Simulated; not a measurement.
# As4Ga, a composed functional: a self-consistent calculation at fixed positions

Program: an electronic-structure code (development build), plane waves with its own PAW datasets. The system is an isolated atom, molecule or cluster in a periodic box.

## Input

Lengths are in Å, energies in eV and positions fractional. Keys for the starting density, mixing and convergence are left out.

```yaml
crystal:
  lattice:
    - [13.795935, 0.0, 0.0]
    - [0.0, 13.166115, 0.0]
    - [0.0, 0.0, 13.776902]
  atoms:
    - { symbol: As, position: [0.3588996, 0.376068059, 0.443016663] }
    - { symbol: As, position: [0.508872472, 0.623931941, 0.359395414] }
    - { symbol: As, position: [0.437489016, 0.58550453, 0.640604586] }
    - { symbol: Ga, position: [0.486689895, 0.497707607, 0.490029664] }
    - { symbol: As, position: [0.6411004, 0.407589827, 0.514178976] }
kpoints:
  mp_grid: { grid: [1, 1, 1], shift: [0.0, 0.0, 0.0] }
magnetization:
  spin_polarized: false
scf:
  occupations: { method: fermi_dirac, width: 0.0624 }
  lower_state_search: "off"
hamiltonian:
  pseudopotentials: { kind: paw }
  xc:
    exchange: { pbe: { weight: 1.0, kappa: 1.01, mu: 0.2505 } }
    correlation: { pbe: { weight: 1.0, beta: 0.0466 } }
basis:
  ecutwfc: 420
```

## Result

- Free energy: -23317.4978 eV per cell, -4663.4996 eV per atom (its zero depends on the PAW datasets)
- Energy extrapolated to zero smearing: -23317.3540 eV per cell
- Valence electrons: 73
- k-points at the start of the run: 1
- Spin: not polarised

Electrons near each atom are the smooth valence density's integral over a sphere (radii in Å: As 1.40, Ga 1.40). The spheres may overlap, only waves up to 11 Å⁻¹ are summed, and the values aren't ionic charges.

| Atom | Electrons |
|---|---|
| As 1 | 13.58 |
| As 2 | 13.58 |
| As 3 | 13.58 |
| Ga 4 | 12.17 |
| As 5 | 13.58 |

Long-wave Fourier components of the smooth valence density, as its integral over the cell times exp(-iG·r), in electrons:

| h k l | d, Å | Re | Im |
|---|---|---|---|
| 1 0 0 | 13.796 | -59.3 | -5.85 |
| 0 0 1 | 13.777 | -59.5 | -4.62 |
| 0 1 0 | 13.166 | -58.2 | -0.72 |
| 1 0 1 | 9.748 | 47.2 | 7.31 |
| 1 0 -1 | 9.748 | 47.3 | -0.61 |
| 1 1 0 | 9.525 | 48.3 | -1.49 |
| 1 -1 0 | 9.525 | 47.2 | 9.06 |
| 0 1 1 | 9.518 | 47.3 | 8.00 |
| 0 1 -1 | 9.518 | 48.7 | 4.69 |
| 1 1 1 | 7.835 | -39.9 | 2.11 |
| 1 1 -1 | 7.835 | -37.7 | -6.47 |
| 1 -1 1 | 7.835 | -38.1 | -8.49 |
| 1 -1 -1 | 7.835 | -38.7 | 5.73 |
| 2 0 0 | 6.898 | 29.5 | 10.1 |

This state isn't known to be the ground state.
